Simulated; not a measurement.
# B6Si, a composed functional: a self-consistent calculation at fixed positions

Program: an electronic-structure code (development build), plane waves with its own PAW datasets. The cell is a crystal's, with a point defect. It was generated, and needn't be a real material.

## Input

Lengths are in Å, energies in eV and positions fractional. Keys for the starting density, mixing and convergence are left out.

```yaml
crystal:
  lattice:
    - [4.055908, 0.0066, -0.006858]
    - [0.0066, 4.084092, 0.025348]
    - [-0.006858, 0.025348, 4.121398]
  atoms:
    - { symbol: B, position: [0.216867, 0.503855, 0.532708] }
    - { symbol: Si, position: [0.495077, 0.213701, 0.468366] }
    - { symbol: B, position: [0.796743, 0.511627, 0.50485] }
    - { symbol: B, position: [0.475228, 0.746195, 0.520588] }
    - { symbol: B, position: [0.512753, 0.481867, 0.183867] }
    - { symbol: B, position: [0.517609, 0.528541, 0.799126] }
    - { symbol: B, position: [0.969588, 0.996507, 0.002287] }
kpoints:
  mp_grid: { grid: [5, 5, 5], shift: [0.0, 0.0, 0.0] }
magnetization:
  spin_polarized: false
scf:
  occupations: { method: tetrahedron }
  lower_state_search: "off"
hamiltonian:
  pseudopotentials: { kind: paw }
  xc: { exchange: b88, correlation: pbe }
basis:
  ecutwfc: 420
```

## Result

- Free energy: -1565.2180 eV per cell, -223.6026 eV per atom (its zero depends on the PAW datasets)
- Valence electrons: 22
- k-points at the start of the run: 63
- Spin: not polarised

Electrons near each atom are the smooth valence density's integral over a sphere (radii in Å: B 1.15, Si 1.40). The spheres may overlap, only waves up to 11 Å⁻¹ are summed, and the values aren't ionic charges.

| Atom | Electrons |
|---|---|
| B 1 | 4.11 |
| Si 2 | 5.64 |
| B 3 | 3.85 |
| B 4 | 4.34 |
| B 5 | 3.81 |
| B 6 | 4.11 |
| B 7 | 1.85 |

Long-wave Fourier components of the smooth valence density, as its integral over the cell times exp(-iG·r), in electrons:

| h k l | d, Å | Re | Im |
|---|---|---|---|
| 0 0 1 | 4.121 | -5.06 | 0.40 |
| 0 1 0 | 4.084 | -6.03 | 0.38 |
| 1 0 0 | 4.056 | -5.44 | 0.24 |
| 0 1 1 | 2.919 | 1.96 | -0.95 |
| 1 0 -1 | 2.896 | 1.61 | 0.57 |
| 1 0 1 | 2.886 | 2.02 | 0.61 |
| 0 1 -1 | 2.883 | 3.42 | -0.09 |
| 1 1 0 | 2.882 | 3.02 | -0.43 |
| 1 -1 0 | 2.873 | 2.79 | 0.36 |
| 1 -1 -1 | 2.369 | 2.59 | -0.47 |
| 1 1 1 | 2.369 | 2.08 | 0.49 |
| 1 1 -1 | 2.355 | 1.23 | 0.49 |
| 1 -1 1 | 2.345 | 1.17 | -0.46 |
| 0 0 2 | 2.061 | 1.59 | -0.61 |

This state isn't known to be the ground state.
